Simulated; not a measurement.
# HTe, LDA: a self-consistent calculation at fixed positions

Program: an electronic-structure code (development build), plane waves with its own PAW datasets. The cell is a known structure type with other elements put in, at an estimated volume. It was generated, and needn't be a real material.

## Input

Lengths are in Å, energies in eV and positions fractional. Keys for the starting density, mixing and convergence are left out.

```yaml
crystal:
  lattice:
    - [0.0, 2.681675, 2.681675]
    - [2.681675, 0.0, 2.681675]
    - [2.681675, 2.681675, 0.0]
  atoms:
    - { symbol: H, position: [0.0, 0.0, 0.0] }
    - { symbol: Te, position: [0.5, 0.5, 0.5] }
kpoints:
  mp_grid: { grid: [6, 6, 6], shift: [0.0, 0.0, 0.0] }
magnetization:
  spin_polarized: false
scf:
  occupations: { method: fermi_dirac, width: 0.0551 }
  lower_state_search: "off"
hamiltonian:
  pseudopotentials: { kind: paw }
  xc: lda
basis:
  ecutwfc: 420
```

## Result

- Free energy: -6840.8555 eV per cell, -3420.4278 eV per atom (its zero depends on the PAW datasets)
- Energy extrapolated to zero smearing: -6840.8398 eV per cell
- Valence electrons: 17
- k-points at the start of the run: 16
- Spin: not polarised

Electrons near each atom are the smooth valence density's integral over a sphere (radii in Å: H 0.66, Te 1.40). The spheres may overlap, only waves up to 11 Å⁻¹ are summed, and the values aren't ionic charges.

| Atom | Electrons |
|---|---|
| H 1 | 0.43 |
| Te 2 | 13.81 |

Long-wave Fourier components of the smooth valence density, as its integral over the cell times exp(-iG·r), in electrons:

| h k l | d, Å | Re | Im |
|---|---|---|---|
| 0 0 1 | 3.096 | -8.96 | 0.00 |
| 0 1 0 | 3.096 | -8.96 | 0.00 |
| 1 0 0 | 3.096 | -8.96 | 0.00 |
| 1 1 1 | 3.096 | -8.96 | 0.00 |
| 0 1 1 | 2.682 | 8.90 | 0.00 |
| 1 0 1 | 2.682 | 8.90 | 0.00 |
| 1 1 0 | 2.682 | 8.90 | 0.00 |
| 0 1 -1 | 1.896 | 5.85 | 0.00 |
| 1 0 -1 | 1.896 | 5.85 | 0.00 |
| 1 1 2 | 1.896 | 5.85 | 0.00 |
| 1 2 1 | 1.896 | 5.85 | 0.00 |
| 1 -1 0 | 1.896 | 5.85 | 0.00 |
| 2 1 1 | 1.896 | 5.85 | 0.00 |
| 0 1 2 | 1.617 | -4.21 | 0.00 |

This state isn't known to be the ground state.
